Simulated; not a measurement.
# Ce2, PBE0: a self-consistent calculation at fixed positions

Program: an electronic-structure code (development build), plane waves with its own PAW datasets. The cell is strained, with displaced atoms. It was generated, and needn't be a real material.

## Input

Lengths are in Å, energies in eV and positions fractional. Keys for the starting density, mixing and convergence are left out.

```yaml
crystal:
  lattice:
    - [1.56617234, 3.02603205, -0.01796231]
    - [1.53040352, -3.00760876, -0.02793374]
    - [0.07781858, -0.0087082, -5.17630401]
  atoms:
    - { symbol: Ce, position: [0.10754333, 0.89488895, 0.7465047] }
    - { symbol: Ce, position: [0.89196673, 0.10149415, 0.25351856] }
kpoints:
  mp_grid: { grid: [4, 4, 2], shift: [0, 0, 0] }
magnetization:
  spin_polarized: false
scf:
  occupations: { method: fermi_dirac, width: 0.065 }
hamiltonian:
  pseudopotentials: { kind: paw }
  xc: pbe0
basis:
  ecutwfc: 420
```

## Result

The hybrid ran on the mesh above. Its free energy and density were then corrected to a 6×7×4 mesh, by adding the change that a PBE run showed between the two meshes.

- Free energy: -13154.0239 eV per cell, -6577.0119 eV per atom (its zero depends on the PAW datasets)
- Valence electrons: 24
- k-points at the start of the run: 20
- Spin: not polarised

Electrons near each atom are the smooth valence density's integral over a sphere (radii in Å: Ce 1.40). The spheres may overlap, only waves up to 11 Å⁻¹ are summed, and the values aren't ionic charges.

| Atom | Electrons |
|---|---|
| Ce 1 | 9.68 |
| Ce 2 | 9.68 |

Long-wave Fourier components of the smooth valence density, as its integral over the cell times exp(-iG·r), in electrons:

| h k l | d, Å | Re | Im |
|---|---|---|---|
| 0 0 1 | 5.175 | -0.38 | 0.00 |
| 1 -1 0 | 3.017 | 2.29 | -0.02 |
| 1 0 0 | 2.768 | 6.03 | 0.01 |
| 0 1 0 | 2.741 | 6.02 | 0.07 |
| 1 -1 -1 | 2.610 | -6.39 | 0.06 |
| 1 -1 1 | 2.602 | 6.25 | -0.06 |
| 0 0 2 | 2.587 | -6.38 | 0.00 |
| 1 0 1 | 2.466 | 3.44 | 0.01 |
| 0 1 1 | 2.451 | -3.48 | -0.04 |
| 1 0 -1 | 2.415 | -3.48 | -0.01 |
| 0 1 -1 | 2.394 | 3.06 | 0.04 |
| 1 -1 -2 | 1.967 | -0.45 | 0.00 |
| 1 -1 2 | 1.960 | -0.64 | 0.01 |
| 1 0 2 | 1.914 | -1.72 | 0.00 |

This state isn't known to be the ground state.
